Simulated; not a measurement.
# CeZn2Mg, PBE: a self-consistent calculation at fixed positions

Program: an electronic-structure code (development build), plane waves with its own PAW datasets. The cell matches entry 2214423 of the Crystallography Open Database, at 1.006 times its volume per atom.

## Input

Lengths are in Å, energies in eV and positions fractional. Keys for the starting density, mixing and convergence are left out.

```yaml
crystal:
  lattice:
    - [0.0, 3.524646, 3.524646]
    - [3.524646, 0.0, 3.524646]
    - [3.524646, 3.524646, 0.0]
  atoms:
    - { symbol: Ce, position: [0.0, 0.0, 0.0] }
    - { symbol: Zn, position: [0.25, 0.25, 0.25] }
    - { symbol: Zn, position: [0.75, 0.75, 0.75] }
    - { symbol: Mg, position: [0.5, 0.5, 0.5] }
kpoints:
  mp_grid: { grid: [5, 5, 5], shift: [0.0, 0.0, 0.0] }
magnetization:
  spin_polarized: false
scf:
  occupations: { method: fermi_dirac }
  lower_state_search: "off"
hamiltonian:
  pseudopotentials: { kind: paw }
  xc: pbe
basis:
  ecutwfc: 420
```

## Result

- Free energy: -15138.6596 eV per cell, -3784.6649 eV per atom (its zero depends on the PAW datasets)
- Energy extrapolated to zero smearing: -15138.5556 eV per cell
- Valence electrons: 46
- k-points at the start of the run: 10
- Spin: not polarised

Electrons near each atom are the smooth valence density's integral over a sphere (radii in Å: Ce 1.40, Zn 1.40, Mg 1.40). The spheres may overlap, only waves up to 11 Å⁻¹ are summed, and the values aren't ionic charges.

| Atom | Electrons |
|---|---|
| Ce 1 | 9.42 |
| Zn 2 | 11.25 |
| Zn 3 | 11.25 |
| Mg 4 | 8.94 |

Long-wave Fourier components of the smooth valence density, as its integral over the cell times exp(-iG·r), in electrons:

| h k l | d, Å | Re | Im |
|---|---|---|---|
| 0 0 1 | 4.070 | -1.18 | 0.00 |
| 0 1 0 | 4.070 | -1.18 | 0.00 |
| 1 0 0 | 4.070 | -1.18 | 0.00 |
| 1 1 1 | 4.070 | -1.18 | 0.00 |
| 0 1 1 | 3.525 | -4.97 | 0.00 |
| 1 0 1 | 3.525 | -4.97 | 0.00 |
| 1 1 0 | 3.525 | -4.97 | 0.00 |
| 0 1 -1 | 2.492 | 24.5 | 0.00 |
| 1 0 -1 | 2.492 | 24.5 | 0.00 |
| 1 1 2 | 2.492 | 24.5 | 0.00 |
| 1 2 1 | 2.492 | 24.5 | 0.00 |
| 1 -1 0 | 2.492 | 24.5 | 0.00 |
| 2 1 1 | 2.492 | 24.5 | 0.00 |
| 0 1 2 | 2.125 | -3.96 | 0.00 |

This state isn't known to be the ground state.
